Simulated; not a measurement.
# La2Se4V2O2, PBE: a self-consistent calculation at fixed positions

Program: an electronic-structure code (development build), plane waves with its own PAW datasets. The cell is strained, with displaced atoms. It was generated, and needn't be a real material.

## Input

Lengths are in Å, energies in eV and positions fractional. Keys for the starting density, mixing and convergence are left out.

```yaml
crystal:
  lattice:
    - [0.076752, 3.772951, 0.04015]
    - [5.751193, -1.770806, -0.1172]
    - [0.167831, -0.086612, -8.304294]
  atoms:
    - { symbol: La, position: [0.241701, 0.456237, 0.805232] }
    - { symbol: La, position: [0.744696, 0.518629, 0.191138] }
    - { symbol: Se, position: [0.951776, 0.896498, 0.795257] }
    - { symbol: Se, position: [0.058826, 0.084397, 0.195449] }
    - { symbol: Se, position: [0.607246, 0.219915, 0.529557] }
    - { symbol: Se, position: [0.327667, 0.706146, 0.463733] }
    - { symbol: V, position: [0.500235, 0.046383, 0.983258] }
    - { symbol: V, position: [0.97941, 0.982605, 0.460102] }
    - { symbol: O, position: [0.638248, 0.351124, 0.962137] }
    - { symbol: O, position: [0.34716, 0.654286, 0.078993] }
kpoints:
  mp_grid: { grid: [5, 3, 2], shift: [0.5, 0.5, 0.5] }
magnetization:
  spin_polarized: true
  magnetic_field: 38.06
scf:
  occupations: { method: fermi_dirac }
hamiltonian:
  pseudopotentials: { kind: paw }
  xc: pbe
basis:
  ecutwfc: 420
```

## Result

- Free energy: -41347.6777 eV per cell, -4134.7678 eV per atom (its zero depends on the PAW datasets)
- Energy extrapolated to zero smearing: -41347.6052 eV per cell
- Valence electrons: 124
- k-points at the start of the run: 15
- Spin: collinear
- Total spin moment of the cell: about 4.0 μB

Electrons near each atom are the smooth valence density's integral over a sphere (radii in Å: La 1.40, Se 1.40, V 1.40, O 0.95). The spheres may overlap, only waves up to 11 Å⁻¹ are summed, and the values aren't ionic charges. The spin moments are the program's own, from other spheres that don't overlap.

| Atom | Electrons | Spin moment, μB |
|---|---|---|
| La 1 | 8.32 | 0.04 |
| La 2 | 8.56 | 0.01 |
| Se 3 | 15.13 | -0.04 |
| Se 4 | 15.32 | -0.04 |
| Se 5 | 15.20 | -0.06 |
| Se 6 | 15.21 | -0.04 |
| V 7 | 12.66 | 1.39 |
| V 8 | 12.51 | 1.41 |
| O 9 | 5.90 | 0.02 |
| O 10 | 5.72 | -0.01 |

Long-wave Fourier components of the smooth valence density, as its integral over the cell times exp(-iG·r), in electrons:

| h k l | d, Å | Re | Im |
|---|---|---|---|
| 0 0 1 | 8.299 | -2.67 | -3.47 |
| 0 1 0 | 5.783 | 22.2 | -1.90 |
| 0 1 1 | 4.830 | -5.35 | -4.33 |
| 0 1 -1 | 4.663 | -0.08 | -4.40 |
| 0 0 2 | 4.149 | 19.5 | 4.45 |
| 1 0 0 | 3.628 | 1.68 | -3.01 |
| 1 -1 0 | 3.542 | 4.77 | -4.39 |
| 0 1 2 | 3.433 | -7.44 | -0.46 |
| 1 0 -1 | 3.336 | 2.63 | 3.72 |
| 1 0 1 | 3.313 | -6.33 | -0.66 |
| 0 1 -2 | 3.313 | 12.9 | -8.07 |
| 1 -1 -1 | 3.296 | 1.10 | -2.01 |
| 1 -1 1 | 3.220 | 8.47 | -6.48 |
| 0 2 0 | 2.891 | 7.85 | -10.2 |

This state isn't known to be the ground state.
